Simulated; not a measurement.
# MgCl2O2H4, PBE0: a self-consistent calculation at fixed positions

Program: an electronic-structure code (development build), plane waves with its own PAW datasets. The cell matches entry 2102790 of the Crystallography Open Database, at 0.976 times its volume per atom.

## Input

Lengths are in Å, energies in eV and positions fractional. Keys for the starting density, mixing and convergence are left out.

```yaml
crystal:
  lattice:
    - [3.684398, 4.25269, 0.0]
    - [3.684398, -4.25269, 0.0]
    - [0.540306, 0.0, -3.581067]
  atoms:
    - { symbol: Mg, position: [0.0, 0.0, 0.0] }
    - { symbol: Cl, position: [0.23723, 0.23723, 0.4412] }
    - { symbol: Cl, position: [0.76277, 0.76277, 0.5588] }
    - { symbol: O, position: [0.2342, 0.7658, 0.0] }
    - { symbol: O, position: [0.7658, 0.2342, 0.0] }
    - { symbol: H, position: [0.40955, 0.80195, 0.977] }
    - { symbol: H, position: [0.19805, 0.59045, 0.023] }
    - { symbol: H, position: [0.59045, 0.19805, 0.023] }
    - { symbol: H, position: [0.80195, 0.40955, 0.977] }
kpoints:
  mp_grid: { grid: [2, 2, 4], shift: [0, 0, 0] }
magnetization:
  spin_polarized: false
scf:
  occupations: { method: fermi_dirac }
hamiltonian:
  pseudopotentials: { kind: paw }
  xc: pbe0
basis:
  ecutwfc: 420
```

## Result

The hybrid ran on the mesh above. Its free energy and density were then corrected to a 3×3×5 mesh, by adding the change that a PBE run showed between the two meshes.

- Free energy: -5290.2560 eV per cell, -587.8062 eV per atom (its zero depends on the PAW datasets)
- Valence electrons: 40
- k-points at the start of the run: 9
- Spin: not polarised

Electrons near each atom are the smooth valence density's integral over a sphere (radii in Å: Mg 1.40, Cl 1.28, O 0.95, H 0.66). The spheres may overlap, only waves up to 11 Å⁻¹ are summed, and the values aren't ionic charges.

| Atom | Electrons |
|---|---|
| Mg 1 | 9.37 |
| Cl 2 | 6.29 |
| Cl 3 | 6.29 |
| O 4 | 6.05 |
| O 5 | 6.05 |
| H 6 | 1.03 |
| H 7 | 1.03 |
| H 8 | 1.03 |
| H 9 | 1.03 |

Long-wave Fourier components of the smooth valence density, as its integral over the cell times exp(-iG·r), in electrons:

| h k l | d, Å | Re | Im |
|---|---|---|---|
| 0 1 0 | 5.534 | 9.90 | 0.00 |
| 1 0 0 | 5.534 | 9.90 | 0.00 |
| 1 -1 0 | 4.253 | 5.72 | 0.00 |
| 1 1 0 | 3.643 | 9.58 | 0.00 |
| 0 0 1 | 3.581 | 11.3 | 0.00 |
| 0 1 1 | 3.175 | 4.21 | 0.00 |
| 1 0 1 | 3.175 | 4.21 | 0.00 |
| 0 1 -1 | 2.862 | 9.28 | 0.00 |
| 1 0 -1 | 2.862 | 9.28 | 0.00 |
| 1 1 1 | 2.769 | 21.6 | 0.00 |
| 0 2 0 | 2.767 | -8.27 | 0.00 |
| 2 0 0 | 2.767 | -8.27 | 0.00 |
| 1 -1 1 | 2.739 | -8.57 | 0.00 |
| 1 -1 -1 | 2.739 | -8.57 | 0.00 |

This state isn't known to be the ground state.
